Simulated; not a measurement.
# Be2, a composed functional: a self-consistent calculation at fixed positions

Program: an electronic-structure code (development build), plane waves with its own PAW datasets. The cell is a known structure type with other elements put in, at an estimated volume. It was generated, and needn't be a real material.

## Input

Lengths are in Å, energies in eV and positions fractional. Keys for the starting density, mixing and convergence are left out.

```yaml
crystal:
  lattice:
    - [1.437146, 2.489207, 0.0]
    - [-1.437146, 2.489207, 0.0]
    - [0.0, -1.659471, 2.495912]
  atoms:
    - { symbol: Be, position: [0.234, 0.234, 0.702] }
    - { symbol: Be, position: [0.766, 0.766, 0.298] }
kpoints:
  mp_grid: { grid: [7, 7, 7], shift: [0.0, 0.0, 0.0] }
magnetization:
  spin_polarized: false
scf:
  occupations: { method: fermi_dirac }
  lower_state_search: "off"
hamiltonian:
  pseudopotentials: { kind: paw }
  xc: { exchange: rpw86, correlation: pbe }
basis:
  ecutwfc: 420
```

## Result

- Free energy: -187.0849 eV per cell, -93.5425 eV per atom (its zero depends on the PAW datasets)
- Energy extrapolated to zero smearing: -187.0704 eV per cell
- Valence electrons: 4
- k-points at the start of the run: 44
- Spin: not polarised

Electrons near each atom are the smooth valence density's integral over a sphere (radii in Å: Be 1.31). The spheres may overlap, only waves up to 11 Å⁻¹ are summed, and the values aren't ionic charges.

| Atom | Electrons |
|---|---|
| Be 1 | 2.22 |
| Be 2 | 2.22 |

Long-wave Fourier components of the smooth valence density, as its integral over the cell times exp(-iG·r), in electrons:

| h k l | d, Å | Re | Im |
|---|---|---|---|
| 0 0 1 | 2.496 | -0.27 | 0.00 |
| 1 1 -1 | 2.362 | 0.08 | 0.00 |
| 0 1 0 | 2.362 | 0.08 | 0.00 |
| 1 0 0 | 2.362 | 0.08 | 0.00 |
| 0 1 -1 | 2.073 | -0.10 | 0.00 |
| 1 0 -1 | 2.073 | -0.10 | 0.00 |
| 1 1 0 | 2.073 | -0.10 | 0.00 |
| 0 1 1 | 1.496 | -0.12 | 0.00 |
| 1 0 1 | 1.496 | -0.12 | 0.00 |
| 1 1 -2 | 1.496 | -0.12 | 0.00 |
| 1 2 -1 | 1.437 | -0.11 | 0.00 |
| 1 -1 0 | 1.437 | -0.11 | 0.00 |
| 2 1 -1 | 1.437 | -0.11 | 0.00 |
| 0 1 -2 | 1.283 | -0.03 | 0.00 |

This state isn't known to be the ground state.
